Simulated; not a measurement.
# Br4Cs2Mn, a composed functional: a self-consistent calculation at fixed positions

Program: an electronic-structure code (development build), plane waves with its own PAW datasets. The cell is a known structure type with other elements put in, at an estimated volume. It was generated, and needn't be a real material.

## Input

Lengths are in Å, energies in eV and positions fractional. Keys for the starting density, mixing and convergence are left out.

```yaml
crystal:
  lattice:
    - [0.0, 5.35067, 0.0]
    - [5.35067, 0.0, 0.0]
    - [2.675335, 2.675335, -8.550476]
  atoms:
    - { symbol: Br, position: [0.1546, 0.1546, 0.6908] }
    - { symbol: Br, position: [0.8454, 0.8454, 0.3092] }
    - { symbol: Cs, position: [0.3551, 0.3551, 0.2898] }
    - { symbol: Cs, position: [0.6449, 0.6449, 0.7102] }
    - { symbol: Br, position: [0.5, 0.0, 0.0] }
    - { symbol: Br, position: [0.0, 0.5, 0.0] }
    - { symbol: Mn, position: [0.0, 0.0, 0.0] }
kpoints:
  mp_grid: { grid: [4, 4, 2], shift: [0.5, 0.5, 0.5] }
magnetization:
  spin_polarized: false
scf:
  occupations: { method: methfessel_paxton, width: 0.0172 }
  lower_state_search: "off"
hamiltonian:
  pseudopotentials: { kind: paw }
  xc: { exchange: r2scan, correlation: pbesol }
basis:
  ecutwfc: 500
```

## Result

- Free energy: -26504.8396 eV per cell, -3786.4057 eV per atom (its zero depends on the PAW datasets)
- Energy extrapolated to zero smearing: -26504.8391 eV per cell
- Valence electrons: 61
- k-points at the start of the run: 10
- Spin: not polarised

Electrons near each atom are the smooth valence density's integral over a sphere (radii in Å: Br 1.40, Cs 1.40, Mn 1.40). The spheres may overlap, only waves up to 11 Å⁻¹ are summed, and the values aren't ionic charges.

| Atom | Electrons |
|---|---|
| Br 1 | 6.14 |
| Br 2 | 6.14 |
| Cs 3 | 6.70 |
| Cs 4 | 6.70 |
| Br 5 | 6.16 |
| Br 6 | 6.16 |
| Mn 7 | 13.92 |

Long-wave Fourier components of the smooth valence density, as the integral over the cell of the density times exp(-iG·r), in electrons:

| h k l | d, Å | Re | Im |
|---|---|---|---|
| 0 0 1 | 8.550 | 18.4 | 0.00 |
| 0 1 0 | 5.106 | 11.6 | 0.00 |
| 0 1 1 | 5.106 | 11.6 | 0.00 |
| 1 0 0 | 5.106 | 11.6 | 0.00 |
| 1 0 1 | 5.106 | 11.6 | 0.00 |
| 0 0 2 | 4.275 | 5.57 | 0.00 |
| 0 1 2 | 3.901 | 11.7 | 0.00 |
| 0 1 -1 | 3.901 | 11.7 | 0.00 |
| 1 0 2 | 3.901 | 11.7 | 0.00 |
| 1 0 -1 | 3.901 | 11.7 | 0.00 |
| 1 1 1 | 3.784 | 20.3 | 0.00 |
| 1 -1 0 | 3.784 | 20.3 | 0.00 |
| 1 1 0 | 3.460 | -0.75 | 0.00 |
| 1 1 2 | 3.460 | -0.75 | 0.00 |

This state isn't known to be the ground state. Spin polarisation was switched off, and a magnetic state may lie much lower.
